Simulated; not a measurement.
# Si2Ag2Sr, a composed functional: a self-consistent calculation at fixed positions

Program: an electronic-structure code (development build), plane waves with its own PAW datasets. The cell is a known structure type with other elements put in, at an estimated volume. It was generated, and needn't be a real material.

## Input

Lengths are in Å, energies in eV and positions fractional. Keys for the starting density, mixing and convergence are left out.

```yaml
crystal:
  lattice:
    - [0.0, 4.439292, 0.0]
    - [4.439292, 0.0, 0.0]
    - [2.219646, 2.219646, -5.18079]
  atoms:
    - { symbol: Si, position: [0.38, 0.38, 0.24] }
    - { symbol: Si, position: [0.62, 0.62, 0.76] }
    - { symbol: Ag, position: [0.75, 0.25, 0.5] }
    - { symbol: Ag, position: [0.25, 0.75, 0.5] }
    - { symbol: Sr, position: [0.0, 0.0, 0.0] }
kpoints:
  mp_grid: { grid: [3, 3, 2], shift: [0, 0, 0] }
magnetization:
  spin_polarized: false
scf:
  occupations: { method: methfessel_paxton, width: 0.0107 }
hamiltonian:
  pseudopotentials: { kind: paw }
  xc:
    exchange: pbe
    correlation: pbe
    exx: [{ coeff: 0.383, omega: 0.995 }, { coeff: 0.106 }]
basis:
  ecutwfc: 420
```

## Result

The hybrid ran on the mesh above. Its free energy and density were then corrected to a 5×5×4 mesh, by adding the change that a PBE run showed between the two meshes.

- Free energy: -20011.4928 eV per cell, -4002.2986 eV per atom (its zero depends on the PAW datasets)
- Valence electrons: 56
- k-points at the start of the run: 8
- Spin: not polarised

Electrons near each atom are the smooth valence density's integral over a sphere (radii in Å: Si 1.40, Ag 1.40, Sr 1.40). The spheres may overlap, only waves up to 11 Å⁻¹ are summed, and the values aren't ionic charges.

| Atom | Electrons |
|---|---|
| Si 1 | 3.31 |
| Si 2 | 3.31 |
| Ag 3 | 18.24 |
| Ag 4 | 18.24 |
| Sr 5 | 8.04 |

Long-wave Fourier components of the smooth valence density, as its integral over the cell times exp(-iG·r), in electrons:

| h k l | d, Å | Re | Im |
|---|---|---|---|
| 0 0 1 | 5.181 | -25.1 | 0.00 |
| 0 1 0 | 4.081 | 3.28 | 0.00 |
| 0 1 1 | 4.081 | 3.27 | 0.00 |
| 1 0 0 | 4.081 | 3.28 | 0.00 |
| 1 0 1 | 4.081 | 3.27 | 0.00 |
| 1 1 1 | 3.139 | -18.9 | 0.00 |
| 1 -1 0 | 3.139 | -18.9 | 0.00 |
| 0 1 2 | 2.726 | 4.99 | 0.00 |
| 0 1 -1 | 2.726 | 4.99 | 0.00 |
| 1 0 2 | 2.726 | 4.99 | 0.00 |
| 1 0 -1 | 2.726 | 4.99 | 0.00 |
| 1 1 0 | 2.685 | 27.2 | 0.00 |
| 1 1 2 | 2.685 | 27.2 | 0.00 |
| 1 -1 1 | 2.685 | 27.2 | 0.00 |

This state isn't known to be the ground state.
